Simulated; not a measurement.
# Lu2Br2O, a composed functional: a self-consistent calculation at fixed positions

Program: an electronic-structure code (development build), plane waves with its own PAW datasets. The cell is a crystal's, with a point defect. It was generated, and needn't be a real material.

## Input

Lengths are in Å, energies in eV and positions fractional. Keys for the starting density, mixing and convergence are left out.

```yaml
crystal:
  lattice:
    - [3.581886, -0.013444, 0.023519]
    - [-0.013444, 3.773534, 0.074118]
    - [0.052191, 0.164475, 8.363695]
  atoms:
    - { symbol: Lu, position: [0.759104, 0.742958, 0.36894] }
    - { symbol: Lu, position: [0.258625, 0.256643, 0.628436] }
    - { symbol: Br, position: [0.225862, 0.263598, 0.169769] }
    - { symbol: Br, position: [0.75405, 0.793523, 0.834425] }
    - { symbol: O, position: [0.736326, 0.269049, 0.508642] }
kpoints:
  mp_grid: { grid: [5, 5, 2], shift: [0.0, 0.0, 0.5] }
magnetization:
  spin_polarized: false
scf:
  occupations: { method: fermi_dirac }
  lower_state_search: "off"
hamiltonian:
  pseudopotentials: { kind: paw }
  xc:
    exchange: { pbe: { weight: 1.0, kappa: 0.808, mu: 0.146 } }
    correlation: { pbe: { weight: 1.0, beta: 0.0322 } }
basis:
  ecutwfc: 420
```

## Result

- Free energy: -35394.8858 eV per cell, -7078.9772 eV per atom (its zero depends on the PAW datasets)
- Energy extrapolated to zero smearing: -35394.8842 eV per cell
- Valence electrons: 70
- k-points at the start of the run: 25
- Spin: not polarised

Electrons near each atom are the smooth valence density's integral over a sphere (radii in Å: Lu 1.40, Br 1.40, O 0.95). The spheres may overlap, only waves up to 11 Å⁻¹ are summed, and the values aren't ionic charges.

| Atom | Electrons |
|---|---|
| Lu 1 | 22.96 |
| Lu 2 | 23.18 |
| Br 3 | 6.10 |
| Br 4 | 6.10 |
| O 5 | 5.85 |

Long-wave Fourier components of the smooth valence density, as its integral over the cell times exp(-iG·r), in electrons:

| h k l | d, Å | Re | Im |
|---|---|---|---|
| 0 0 1 | 8.358 | -31.8 | -0.01 |
| 0 0 2 | 4.179 | -1.47 | -0.48 |
| 0 1 0 | 3.771 | -1.49 | -4.94 |
| 1 0 0 | 3.582 | 0.31 | 4.72 |
| 0 1 1 | 3.489 | 23.0 | 6.10 |
| 0 1 -1 | 3.388 | -18.9 | 3.72 |
| 1 0 1 | 3.308 | 20.8 | -6.08 |
| 1 0 -1 | 3.277 | -19.4 | -2.33 |
| 0 1 2 | 2.856 | -39.0 | -3.75 |
| 0 0 3 | 2.786 | 16.1 | 1.53 |
| 0 1 -2 | 2.747 | 36.4 | -5.20 |
| 1 0 2 | 2.737 | -36.7 | 5.22 |
| 1 0 -2 | 2.702 | 35.0 | 2.01 |
| 1 -1 0 | 2.607 | 31.2 | -1.63 |

This state isn't known to be the ground state.
